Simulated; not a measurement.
# Na2O8V2Ca2, PBE +U: a self-consistent calculation at fixed positions

Program: an electronic-structure code (development build), plane waves with its own PAW datasets. The cell matches entry 1542196 of the Crystallography Open Database, at 1.028 times its volume per atom.

## Input

Lengths are in Å, energies in eV and positions fractional. Keys for the starting density, mixing and convergence are left out.

```yaml
crystal:
  lattice:
    - [2.95734802, 4.67069214, 0.0]
    - [2.95734802, -4.67069214, 0.0]
    - [0.0, 0.0, -7.19049396]
  atoms:
    - { symbol: Na, position: [0.5, 0.5, 0.0] }
    - { symbol: Na, position: [0.5, 0.5, 0.5] }
    - { symbol: O, position: [0.25, 0.75, 0.44] }
    - { symbol: O, position: [0.75, 0.25, 0.94] }
    - { symbol: O, position: [0.75, 0.25, 0.56] }
    - { symbol: O, position: [0.25, 0.75, 0.06] }
    - { symbol: O, position: [0.71, 0.82, 0.75] }
    - { symbol: O, position: [0.29, 0.18, 0.25] }
    - { symbol: O, position: [0.82, 0.71, 0.25] }
    - { symbol: O, position: [0.18, 0.29, 0.75] }
    - { symbol: V, position: [0.848, 0.152, 0.75], spin: 2.0 }
    - { symbol: V, position: [0.152, 0.848, 0.25], spin: 2.0 }
    - { symbol: Ca, position: [0.17, 0.83, 0.75] }
    - { symbol: Ca, position: [0.83, 0.17, 0.25] }
kpoints:
  mp_grid: { grid: [4, 4, 3], shift: [0.0, 0.0, 0.0] }
magnetization:
  spin_polarized: true
scf:
  occupations: { method: fermi_dirac }
  lower_state_search: "off"
hamiltonian:
  pseudopotentials: { kind: paw }
  xc: pbe
  hubbard:
    projectors: all-electron-ortho-atomic
    sites: [{ species: V, l: d, u_eff: 2.33 }]
basis:
  ecutwfc: 420
```

## Result

- Free energy: -16980.4640 eV per cell, -1212.8903 eV per atom (its zero depends on the PAW datasets)
- Energy extrapolated to zero smearing: -16980.4640 eV per cell
- Valence electrons: 112
- k-points at the start of the run: 14
- Spin: collinear, with every site's spin moment under 0.01 μB

Electrons near each atom are the smooth valence density's integral over a sphere (radii in Å: Na 1.40, O 0.95, V 1.40, Ca 1.40). The spheres may overlap, only waves up to 11 Å⁻¹ are summed, and the values aren't ionic charges.

| Atom | Electrons |
|---|---|
| Na 1 | 8.37 |
| Na 2 | 8.37 |
| O 3 | 5.78 |
| O 4 | 5.78 |
| O 5 | 5.78 |
| O 6 | 5.78 |
| O 7 | 5.77 |
| O 8 | 5.77 |
| O 9 | 5.77 |
| O 10 | 5.77 |
| V 11 | 15.84 |
| V 12 | 15.84 |
| Ca 13 | 8.40 |
| Ca 14 | 8.40 |

Long-wave Fourier components of the smooth valence density, as its integral over the cell times exp(-iG·r), in electrons:

| h k l | d, Å | Re | Im |
|---|---|---|---|
| 0 1 0 | 4.997 | 5.84 | 0.00 |
| 1 0 0 | 4.997 | 5.84 | 0.00 |
| 1 -1 0 | 4.671 | -4.40 | 0.00 |
| 0 1 1 | 4.104 | 12.3 | 0.00 |
| 0 1 -1 | 4.104 | -12.3 | 0.00 |
| 1 0 1 | 4.104 | -12.3 | 0.00 |
| 1 0 -1 | 4.104 | 12.3 | 0.00 |
| 1 -1 1 | 3.917 | -19.9 | 0.00 |
| 1 -1 -1 | 3.917 | 19.9 | 0.00 |
| 0 0 2 | 3.595 | -22.1 | 0.00 |
| 1 1 0 | 2.957 | 40.9 | 0.00 |
| 0 1 2 | 2.918 | -29.4 | 0.00 |
| 0 1 -2 | 2.918 | -29.4 | 0.00 |
| 1 0 2 | 2.918 | -29.4 | 0.00 |

This state isn't known to be the ground state.
